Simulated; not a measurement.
# PGa4O8, PBE: a self-consistent calculation at fixed positions

Program: an electronic-structure code (development build), plane waves with its own PAW datasets. The cell is a known structure type with other elements put in, then strained and with its atoms displaced. It was generated, and needn't be a real material.

## Input

Lengths are in Å, energies in eV and positions fractional. Keys for the starting density, mixing and convergence are left out.

```yaml
crystal:
  lattice:
    - [-0.062018, 3.093263, -0.009885]
    - [6.276107, -1.672205, 0.017604]
    - [-0.741688, 1.585946, -7.799707]
  atoms:
    - { symbol: P, position: [0.01934, 0.996575, 0.993564] }
    - { symbol: Ga, position: [0.781181, 0.156012, 0.632234] }
    - { symbol: Ga, position: [0.252019, 0.820444, 0.356761] }
    - { symbol: Ga, position: [0.449767, 0.652064, 0.714533] }
    - { symbol: Ga, position: [0.616496, 0.371738, 0.265855] }
    - { symbol: O, position: [0.132571, 0.110886, 0.791929] }
    - { symbol: O, position: [0.825328, 0.885629, 0.234643] }
    - { symbol: O, position: [0.655216, 0.847661, 0.552949] }
    - { symbol: O, position: [0.328916, 0.162286, 0.444533] }
    - { symbol: O, position: [0.429684, 0.809843, 0.929341] }
    - { symbol: O, position: [0.527326, 0.184237, 0.073341] }
    - { symbol: O, position: [0.845316, 0.47724, 0.707782] }
    - { symbol: O, position: [0.060426, 0.485475, 0.322874] }
kpoints:
  mp_grid: { grid: [6, 3, 3], shift: [0.0, 0.5, 0.5] }
magnetization:
  spin_polarized: false
scf:
  occupations: { method: fermi_dirac }
  lower_state_search: "off"
hamiltonian:
  pseudopotentials: { kind: paw }
  xc: pbe
basis:
  ecutwfc: 420
```

## Result

- Free energy: -20425.4434 eV per cell, -1571.1880 eV per atom (its zero depends on the PAW datasets)
- Energy extrapolated to zero smearing: -20425.4295 eV per cell
- Valence electrons: 105
- k-points at the start of the run: 28
- Spin: not polarised

Electrons near each atom are the smooth valence density's integral over a sphere (radii in Å: P 1.39, Ga 1.40, O 0.95). The spheres may overlap, only waves up to 11 Å⁻¹ are summed, and the values aren't ionic charges.

| Atom | Electrons |
|---|---|
| P 1 | 5.27 |
| Ga 2 | 12.52 |
| Ga 3 | 12.65 |
| Ga 4 | 13.11 |
| Ga 5 | 14.15 |
| O 6 | 5.74 |
| O 7 | 5.72 |
| O 8 | 5.75 |
| O 9 | 5.67 |
| O 10 | 5.69 |
| O 11 | 5.70 |
| O 12 | 5.71 |
| O 13 | 6.01 |

Long-wave Fourier components of the smooth valence density, as its integral over the cell times exp(-iG·r), in electrons:

| h k l | d, Å | Re | Im |
|---|---|---|---|
| 0 0 1 | 7.793 | -17.9 | -0.55 |
| 0 1 0 | 6.215 | 8.36 | 0.61 |
| 0 1 -1 | 5.094 | 3.90 | -2.78 |
| 0 1 1 | 4.653 | -0.73 | 0.79 |
| 0 0 2 | 3.897 | -22.4 | 0.76 |
| 0 1 -2 | 3.448 | 29.9 | -0.40 |
| 0 1 2 | 3.172 | 7.05 | -1.62 |
| 0 2 0 | 3.107 | -10.7 | 1.38 |
| 1 -1 1 | 2.989 | -17.6 | 0.23 |
| 0 2 -1 | 2.983 | -28.4 | 0.52 |
| 1 -1 0 | 2.957 | -10.4 | 1.43 |
| 1 0 0 | 2.929 | -13.2 | 4.21 |
| 1 0 1 | 2.911 | -5.98 | -2.58 |
| 0 2 1 | 2.799 | 32.8 | 0.45 |

This state isn't known to be the ground state.
